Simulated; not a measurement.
# Ho4Ni4Ge3, r2SCAN: a self-consistent calculation at fixed positions

Program: an electronic-structure code (development build), plane waves with its own PAW datasets. The cell is a crystal's, with a point defect. It was generated, and needn't be a real material.

## Input

Lengths are in Å, energies in eV and positions fractional. Keys for the starting density, mixing and convergence are left out.

```yaml
crystal:
  lattice:
    - [5.622229, 0.00169, -0.045464]
    - [0.001232, 3.926349, -0.215125]
    - [-0.090502, -0.58752, 11.075965]
  atoms:
    - { symbol: Ho, position: [0.125131, 0.265734, 0.354022] }
    - { symbol: Ho, position: [0.373946, 0.772463, 0.865337] }
    - { symbol: Ho, position: [0.600848, 0.258766, 0.140547] }
    - { symbol: Ho, position: [0.855415, 0.76863, 0.643383] }
    - { symbol: Ni, position: [0.084855, 0.279877, 0.035541] }
    - { symbol: Ni, position: [0.408672, 0.769099, 0.543451] }
    - { symbol: Ni, position: [0.587797, 0.246873, 0.467322] }
    - { symbol: Ni, position: [0.902078, 0.735971, 0.941496] }
    - { symbol: Ge, position: [0.355849, 0.259106, 0.629104] }
    - { symbol: Ge, position: [0.856287, 0.23503, 0.866063] }
    - { symbol: Ge, position: [0.643971, 0.726848, 0.369686] }
kpoints:
  mp_grid: { grid: [3, 5, 2], shift: [0.5, 0.0, 0.0] }
magnetization:
  spin_polarized: false
scf:
  occupations: { method: fermi_dirac, width: 0.0231 }
hamiltonian:
  pseudopotentials: { kind: paw }
  xc: r2scan
basis:
  ecutwfc: 500
```

## Result

- Free energy: -81604.0942 eV per cell, -7418.5540 eV per atom (its zero depends on the PAW datasets)
- Energy extrapolated to zero smearing: -81603.9748 eV per cell
- Valence electrons: 198
- k-points at the start of the run: 16
- Spin: not polarised

Electrons near each atom are the smooth valence density's integral over a sphere (radii in Å: Ho 1.40, Ni 1.38, Ge 1.40). The spheres may overlap, only waves up to 11 Å⁻¹ are summed, and the values aren't ionic charges.

| Atom | Electrons |
|---|---|
| Ho 1 | 18.80 |
| Ho 2 | 18.83 |
| Ho 3 | 18.81 |
| Ho 4 | 18.84 |
| Ni 5 | 17.58 |
| Ni 6 | 18.24 |
| Ni 7 | 18.16 |
| Ni 8 | 18.10 |
| Ge 9 | 13.43 |
| Ge 10 | 13.50 |
| Ge 11 | 13.24 |

Long-wave Fourier components of the smooth valence density, as its integral over the cell times exp(-iG·r), in electrons:

| h k l | d, Å | Re | Im |
|---|---|---|---|
| 0 0 1 | 11.026 | -8.76 | 12.9 |
| 1 0 0 | 5.622 | -11.2 | 9.88 |
| 0 0 2 | 5.513 | 39.1 | 14.2 |
| 1 0 -1 | 5.042 | 34.3 | -2.29 |
| 1 0 1 | 4.976 | 39.0 | 11.2 |
| 1 0 -2 | 3.969 | -3.33 | -15.5 |
| 0 1 0 | 3.909 | -1.62 | -11.1 |
| 1 0 2 | 3.905 | -2.74 | 11.9 |
| 0 1 -1 | 3.816 | 36.5 | -14.0 |
| 0 0 3 | 3.675 | 5.67 | 14.8 |
| 0 1 1 | 3.566 | -41.4 | 0.02 |
| 0 1 -2 | 3.364 | 11.6 | 0.10 |
| 1 -1 0 | 3.211 | 6.98 | 6.37 |
| 1 1 0 | 3.209 | -14.6 | -5.79 |

This state isn't known to be the ground state.
